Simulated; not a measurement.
# Rh6B2Tb2, r2SCAN: a self-consistent calculation at fixed positions

Program: an electronic-structure code (development build), plane waves with its own PAW datasets. The cell is a slab in vacuum. It was generated, and needn't be a real material.

## Input

Lengths are in Å, energies in eV and positions fractional. Keys for the starting density, mixing and convergence are left out.

```yaml
crystal:
  lattice:
    - [4.020662, 0.0, 0.0]
    - [0.19154, 4.24074, 0.0]
    - [0.0, 0.0, 23.36544577]
  atoms:
    - { symbol: Rh, position: [0.537632, 0.546231, 0.45348643] }
    - { symbol: Rh, position: [0.524518, 0.558954, 0.63621494] }
    - { symbol: Rh, position: [0.014902, 0.49475, 0.36378506] }
    - { symbol: Rh, position: [0.012971, 0.567278, 0.53932133] }
    - { symbol: Rh, position: [0.52975, 0.999403, 0.36379364] }
    - { symbol: Rh, position: [0.575901, 0.038266, 0.54479361] }
    - { symbol: B, position: [0.471124, 0.522602, 0.36492826] }
    - { symbol: B, position: [0.544454, 0.575292, 0.53621699] }
    - { symbol: Tb, position: [0.98482, 0.033681, 0.45470774] }
    - { symbol: Tb, position: [0.080438, 0.073332, 0.62691051] }
kpoints:
  mp_grid: { grid: [5, 4, 1], shift: [0.5, 0.0, 0.0] }
magnetization:
  spin_polarized: false
scf:
  occupations: { method: fermi_dirac }
hamiltonian:
  pseudopotentials: { kind: paw }
  xc: r2scan
efield:
  axis: 3
  dipole_correction: true
basis:
  ecutwfc: 500
```

## Result

- Free energy: -58708.7263 eV per cell, -5870.8726 eV per atom (its zero depends on the PAW datasets)
- Energy extrapolated to zero smearing: -58708.5835 eV per cell
- Valence electrons: 146
- k-points at the start of the run: 11
- Spin: not polarised

Electrons near each atom are the smooth valence density's integral over a sphere (radii in Å: Rh 1.40, B 1.15, Tb 1.40). The spheres may overlap, only waves up to 11 Å⁻¹ are summed, and the values aren't ionic charges.

| Atom | Electrons |
|---|---|
| Rh 1 | 16.68 |
| Rh 2 | 16.21 |
| Rh 3 | 16.51 |
| Rh 4 | 16.75 |
| Rh 5 | 16.32 |
| Rh 6 | 16.65 |
| B 7 | 3.44 |
| B 8 | 3.68 |
| Tb 9 | 17.01 |
| Tb 10 | 16.91 |

Long-wave Fourier components of the smooth valence density, as its integral over the cell times exp(-iG·r), in electrons:

| h k l | d, Å | Re | Im |
|---|---|---|---|
| 0 0 1 | 23.365 | -118 | -2.18 |
| 0 0 2 | 11.683 | 52.3 | 1.95 |
| 0 0 3 | 7.788 | 8.90 | 0.75 |
| 0 0 4 | 5.841 | -32.8 | -3.42 |
| 0 0 5 | 4.673 | 17.2 | 3.43 |
| 0 1 0 | 4.241 | -1.38 | 2.47 |
| 0 1 1 | 4.173 | 0.76 | -1.47 |
| 0 1 -1 | 4.173 | -0.05 | -3.73 |
| 1 0 0 | 4.017 | -1.60 | 5.93 |
| 0 1 2 | 3.986 | 0.89 | 0.84 |
| 0 1 -2 | 3.986 | 2.14 | 5.12 |
| 1 0 1 | 3.958 | 3.76 | -7.05 |
| 1 0 -1 | 3.958 | -3.50 | -6.05 |
| 0 0 6 | 3.894 | 13.0 | -0.66 |

This state isn't known to be the ground state.
